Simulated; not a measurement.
# CdCl2, r2SCAN: a self-consistent calculation at fixed positions

Program: an electronic-structure code (development build), plane waves with its own PAW datasets. The cell matches entry 9009125 of the Crystallography Open Database, at 1.047 times its volume per atom.

## Input

Lengths are in Å, energies in eV and positions fractional. Keys for the starting density, mixing and convergence are left out.

```yaml
crystal:
  lattice:
    - [3.909523, 0.0, 0.0]
    - [-1.954762, 3.385749, 0.0]
    - [-1.954762, 1.128583, 5.909981]
  atoms:
    - { symbol: Cd, position: [0.0, 0.0, 0.0] }
    - { symbol: Cl, position: [0.25, 0.75, 0.75] }
    - { symbol: Cl, position: [0.75, 0.25, 0.25] }
kpoints:
  mp_grid: { grid: [5, 5, 3], shift: [0.5, 0.5, 0.5] }
magnetization:
  spin_polarized: false
scf:
  occupations: { method: fermi_dirac, width: 0.01 }
  lower_state_search: "off"
hamiltonian:
  pseudopotentials: { kind: paw }
  xc: r2scan
basis:
  ecutwfc: 500
```

## Result

- Free energy: -10439.3080 eV per cell, -3479.7693 eV per atom (its zero depends on the PAW datasets)
- Energy extrapolated to zero smearing: -10439.3080 eV per cell
- Valence electrons: 34
- k-points at the start of the run: 24
- Spin: not polarised

Electrons near each atom are the smooth valence density's integral over a sphere (radii in Å: Cd 1.40, Cl 1.28). The spheres may overlap, only waves up to 11 Å⁻¹ are summed, and the values aren't ionic charges.

| Atom | Electrons |
|---|---|
| Cd 1 | 18.49 |
| Cl 2 | 6.20 |
| Cl 3 | 6.20 |

Long-wave Fourier components of the smooth valence density, as its integral over the cell times exp(-iG·r), in electrons:

| h k l | d, Å | Re | Im |
|---|---|---|---|
| 0 0 1 | 5.910 | 17.6 | 0.00 |
| 0 1 0 | 3.326 | 14.2 | 0.00 |
| 1 0 0 | 3.326 | 14.2 | 0.00 |
| 1 -1 -1 | 3.326 | 14.2 | 0.00 |
| 0 1 1 | 3.163 | 6.33 | 0.00 |
| 1 -1 0 | 3.163 | 6.33 | 0.00 |
| 1 0 -1 | 3.163 | 6.33 | 0.00 |
| 0 0 2 | 2.955 | 6.51 | 0.00 |
| 0 1 -1 | 2.691 | 18.3 | 0.00 |
| 1 0 1 | 2.691 | 18.3 | 0.00 |
| 1 -1 -2 | 2.691 | 18.3 | 0.00 |
| 0 1 2 | 2.449 | 11.4 | 0.00 |
| 1 0 -2 | 2.449 | 11.4 | 0.00 |
| 1 -1 1 | 2.449 | 11.4 | 0.00 |

This state isn't known to be the ground state.
